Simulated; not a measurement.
# O10V4Li2, revPBE: a self-consistent calculation at fixed positions

Program: an electronic-structure code (development build), plane waves with its own PAW datasets. The cell is strained, with displaced atoms. It was generated, and needn't be a real material.

## Input

Lengths are in Å, energies in eV and positions fractional. Keys for the starting density, mixing and convergence are left out.

```yaml
crystal:
  lattice:
    - [-10.97027498, 0.05451757, 0.10819926]
    - [0.00668485, -4.91368051, 1.81583971]
    - [-0.04134966, 4.88863435, 1.74695963]
  atoms:
    - { symbol: O, position: [0.87156136, 0.97815979, 0.05736333] }
    - { symbol: O, position: [0.13252277, 0.03281705, 0.9258701] }
    - { symbol: O, position: [0.36644718, 0.03237563, 0.93502509] }
    - { symbol: O, position: [0.62291807, 0.94604183, 0.02359355] }
    - { symbol: V, position: [0.60448394, 0.79303724, 0.20463773] }
    - { symbol: V, position: [0.40557221, 0.19794719, 0.78095017] }
    - { symbol: V, position: [0.10025644, 0.21276041, 0.78561582] }
    - { symbol: V, position: [0.90072868, 0.79548926, 0.18349646] }
    - { symbol: O, position: [0.93045947, 0.22461628, 0.75729134] }
    - { symbol: O, position: [0.06823844, 0.76449365, 0.24022318] }
    - { symbol: O, position: [0.4199883, 0.78272807, 0.23941516] }
    - { symbol: O, position: [0.57633717, 0.24059394, 0.7617965] }
    - { symbol: Li, position: [0.2535166, 0.87814464, 0.09160971] }
    - { symbol: Li, position: [0.75489292, 0.13089033, 0.88154349] }
    - { symbol: O, position: [0.74484927, 0.70837107, 0.28390723] }
    - { symbol: O, position: [0.254255, 0.30573644, 0.73817926] }
kpoints:
  mp_grid: { grid: [2, 5, 5], shift: [0.0, 0.0, 0.0] }
magnetization:
  spin_polarized: false
scf:
  occupations: { method: methfessel_paxton, width: 0.0964 }
  lower_state_search: "off"
hamiltonian:
  pseudopotentials: { kind: paw }
  xc: revpbe
basis:
  ecutwfc: 420
```

## Result

- Free energy: -17771.7082 eV per cell, -1110.7318 eV per atom (its zero depends on the PAW datasets)
- Energy extrapolated to zero smearing: -17771.7073 eV per cell
- Valence electrons: 118
- k-points at the start of the run: 26
- Spin: not polarised

Electrons near each atom are the smooth valence density's integral over a sphere (radii in Å: O 0.95, V 1.40, Li 1.40). The spheres may overlap, only waves up to 11 Å⁻¹ are summed, and the values aren't ionic charges.

| Atom | Electrons |
|---|---|
| O 1 | 5.81 |
| O 2 | 5.71 |
| O 3 | 5.72 |
| O 4 | 5.67 |
| V 5 | 14.28 |
| V 6 | 14.38 |
| V 7 | 14.45 |
| V 8 | 14.29 |
| O 9 | 5.81 |
| O 10 | 5.84 |
| O 11 | 5.79 |
| O 12 | 5.84 |
| Li 13 | 3.33 |
| Li 14 | 3.37 |
| O 15 | 5.81 |
| O 16 | 5.80 |

Long-wave Fourier components of the smooth valence density, as its integral over the cell times exp(-iG·r), in electrons:

| h k l | d, Å | Re | Im |
|---|---|---|---|
| 1 0 0 | 10.968 | -0.17 | 0.10 |
| 2 0 0 | 5.484 | 9.84 | -0.08 |
| 0 1 -1 | 4.901 | -47.8 | 1.21 |
| 1 -1 1 | 4.491 | 10.2 | 0.03 |
| 1 1 -1 | 4.458 | -9.94 | 0.89 |
| 2 -1 1 | 3.673 | -12.4 | 0.33 |
| 3 0 0 | 3.656 | 2.16 | 0.61 |
| 2 1 -1 | 3.636 | -15.2 | 2.72 |
| 0 1 0 | 3.363 | 30.7 | 0.35 |
| 0 0 1 | 3.333 | 30.4 | 2.70 |
| 1 1 0 | 3.229 | -20.6 | -0.60 |
| 1 0 1 | 3.208 | 23.1 | 0.17 |
| 1 -1 0 | 3.202 | 19.8 | 0.32 |
| 1 0 -1 | 3.170 | -21.5 | 1.22 |

This state isn't known to be the ground state.
